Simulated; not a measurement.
# SnCs2I6, r2SCAN +U: a self-consistent calculation at fixed positions

Program: an electronic-structure code (development build), plane waves with its own PAW datasets. The cell is a known structure type with other elements put in, at an estimated volume. It was generated, and needn't be a real material.

## Input

Lengths are in Å, energies in eV and positions fractional. Keys for the starting density, mixing and convergence are left out.

```yaml
crystal:
  lattice:
    - [0.0, 5.777438, 5.777438]
    - [5.777438, 0.0, 5.777438]
    - [5.777438, 5.777438, 0.0]
  atoms:
    - { symbol: Sn, position: [0.0, 0.0, 0.0] }
    - { symbol: Cs, position: [0.25, 0.25, 0.25] }
    - { symbol: Cs, position: [0.75, 0.75, 0.75] }
    - { symbol: I, position: [0.755, 0.245, 0.245] }
    - { symbol: I, position: [0.245, 0.755, 0.245] }
    - { symbol: I, position: [0.245, 0.755, 0.755] }
    - { symbol: I, position: [0.755, 0.245, 0.755] }
    - { symbol: I, position: [0.245, 0.245, 0.755] }
    - { symbol: I, position: [0.755, 0.755, 0.245] }
kpoints:
  mp_grid: { grid: [3, 3, 3], shift: [0.0, 0.0, 0.0] }
magnetization:
  spin_polarized: false
scf:
  occupations: { method: fermi_dirac }
  lower_state_search: "off"
hamiltonian:
  pseudopotentials: { kind: paw }
  xc: r2scan
  hubbard:
    projectors: all-electron-ortho-atomic
    sites: [{ species: I, l: p, u_eff: 3.43 }]
basis:
  ecutwfc: 500
```

## Result

- Free energy: -62583.2897 eV per cell, -6953.6989 eV per atom (its zero depends on the PAW datasets)
- Energy extrapolated to zero smearing: -62583.2894 eV per cell
- Valence electrons: 134
- k-points at the start of the run: 4
- Spin: not polarised

Electrons near each atom are the smooth valence density's integral over a sphere (radii in Å: Sn 1.40, Cs 1.40, I 1.40). The spheres may overlap, only waves up to 11 Å⁻¹ are summed, and the values aren't ionic charges.

| Atom | Electrons |
|---|---|
| Sn 1 | 12.04 |
| Cs 2 | 6.68 |
| Cs 3 | 6.68 |
| I 4 | 15.16 |
| I 5 | 15.16 |
| I 6 | 15.16 |
| I 7 | 15.16 |
| I 8 | 15.16 |
| I 9 | 15.16 |

Eigenvalues of the Hubbard occupation matrices (for one spin):

- I 4 5p: 0.77 0.97 0.97
- I 5 5p: 0.77 0.97 0.97
- I 6 5p: 0.77 0.97 0.97
- I 7 5p: 0.77 0.97 0.97
- I 8 5p: 0.77 0.97 0.97
- I 9 5p: 0.77 0.97 0.97

Long-wave Fourier components of the smooth valence density, as its integral over the cell times exp(-iG·r), in electrons:

| h k l | d, Å | Re | Im |
|---|---|---|---|
| 0 0 1 | 6.671 | 14.9 | 0.00 |
| 0 1 0 | 6.671 | 14.9 | 0.00 |
| 1 0 0 | 6.671 | 14.9 | 0.00 |
| 1 1 1 | 6.671 | 14.9 | 0.00 |
| 0 1 1 | 5.777 | 27.9 | 0.00 |
| 1 0 1 | 5.777 | 27.9 | 0.00 |
| 1 1 0 | 5.777 | 27.9 | 0.00 |
| 0 1 -1 | 4.085 | -5.89 | 0.00 |
| 1 0 -1 | 4.085 | -5.89 | 0.00 |
| 1 1 2 | 4.085 | -5.89 | 0.00 |
| 1 2 1 | 4.085 | -5.89 | 0.00 |
| 1 -1 0 | 4.085 | -5.89 | 0.00 |
| 2 1 1 | 4.085 | -5.89 | 0.00 |
| 0 1 2 | 3.484 | 8.28 | 0.00 |

This state isn't known to be the ground state.
